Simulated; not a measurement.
# Au4Sr2H8, a composed functional: a self-consistent calculation at fixed positions

Program: an electronic-structure code (development build), plane waves with its own PAW datasets. The cell is a known structure type with other elements put in, at an estimated volume. It was generated, and needn't be a real material.

## Input

Lengths are in Å, energies in eV and positions fractional. Keys for the starting density, mixing and convergence are left out.

```yaml
crystal:
  lattice:
    - [0.0, 6.089185, 0.0]
    - [6.089185, 0.0, 0.0]
    - [3.044592, 3.044592, -5.008609]
  atoms:
    - { symbol: Au, position: [0.5, 0.5, 0.0] }
    - { symbol: Au, position: [0.0, 0.5, 0.5] }
    - { symbol: Au, position: [0.0, 0.5, 0.0] }
    - { symbol: Au, position: [0.0, 0.0, 0.5] }
    - { symbol: Sr, position: [0.375, 0.125, 0.75] }
    - { symbol: Sr, position: [0.625, 0.875, 0.25] }
    - { symbol: H, position: [0.3464, 0.4608, 0.3534] }
    - { symbol: H, position: [0.9608, 0.3002, 0.8534] }
    - { symbol: H, position: [0.8002, 0.1858, 0.3534] }
    - { symbol: H, position: [0.6858, 0.8464, 0.8534] }
    - { symbol: H, position: [0.6536, 0.5392, 0.6466] }
    - { symbol: H, position: [0.0392, 0.6998, 0.1466] }
    - { symbol: H, position: [0.1998, 0.8142, 0.6466] }
    - { symbol: H, position: [0.3142, 0.1536, 0.1466] }
kpoints:
  mp_grid: { grid: [4, 4, 4], shift: [0.0, 0.0, 0.0] }
magnetization:
  spin_polarized: false
scf:
  occupations: { method: fermi_dirac }
  lower_state_search: "off"
hamiltonian:
  pseudopotentials: { kind: paw }
  xc: { exchange: r2scan, correlation: pbe }
basis:
  ecutwfc: 500
```

## Result

- Free energy: -59885.1867 eV per cell, -4277.5133 eV per atom (its zero depends on the PAW datasets)
- Energy extrapolated to zero smearing: -59885.1494 eV per cell
- Valence electrons: 104
- k-points at the start of the run: 14
- Spin: not polarised

Electrons near each atom are the smooth valence density's integral over a sphere (radii in Å: Au 1.40, Sr 1.40, H 0.66). The spheres may overlap, only waves up to 11 Å⁻¹ are summed, and the values aren't ionic charges.

| Atom | Electrons |
|---|---|
| Au 1 | 17.83 |
| Au 2 | 17.83 |
| Au 3 | 17.83 |
| Au 4 | 17.83 |
| Sr 5 | 8.00 |
| Sr 6 | 8.00 |
| H 7 | 0.64 |
| H 8 | 0.64 |
| H 9 | 0.64 |
| H 10 | 0.64 |
| H 11 | 0.64 |
| H 12 | 0.64 |
| H 13 | 0.64 |
| H 14 | 0.64 |

Long-wave Fourier components of the smooth valence density, as its integral over the cell times exp(-iG·r), in electrons:

| h k l | d, Å | Re | Im |
|---|---|---|---|
| 1 0 1 | 5.203 | -22.4 | 0.00 |
| 0 1 0 | 5.203 | -22.4 | 0.00 |
| 0 1 1 | 5.203 | -22.4 | 0.00 |
| 1 0 0 | 5.203 | 22.4 | 0.00 |
| 1 1 0 | 3.265 | -9.58 | 0.00 |
| 1 1 2 | 3.265 | 9.58 | 0.00 |
| 1 -1 1 | 3.265 | 9.58 | 0.00 |
| 1 -1 -1 | 3.265 | -9.58 | 0.00 |
| 0 2 1 | 3.045 | 6.22 | 0.00 |
| 2 0 1 | 3.045 | -6.22 | 0.00 |
| 0 1 2 | 2.928 | -27.6 | 0.00 |
| 0 1 -1 | 2.928 | -27.6 | 0.00 |
| 1 0 2 | 2.928 | 27.6 | 0.00 |
| 1 0 -1 | 2.928 | -27.6 | 0.00 |

This state isn't known to be the ground state.
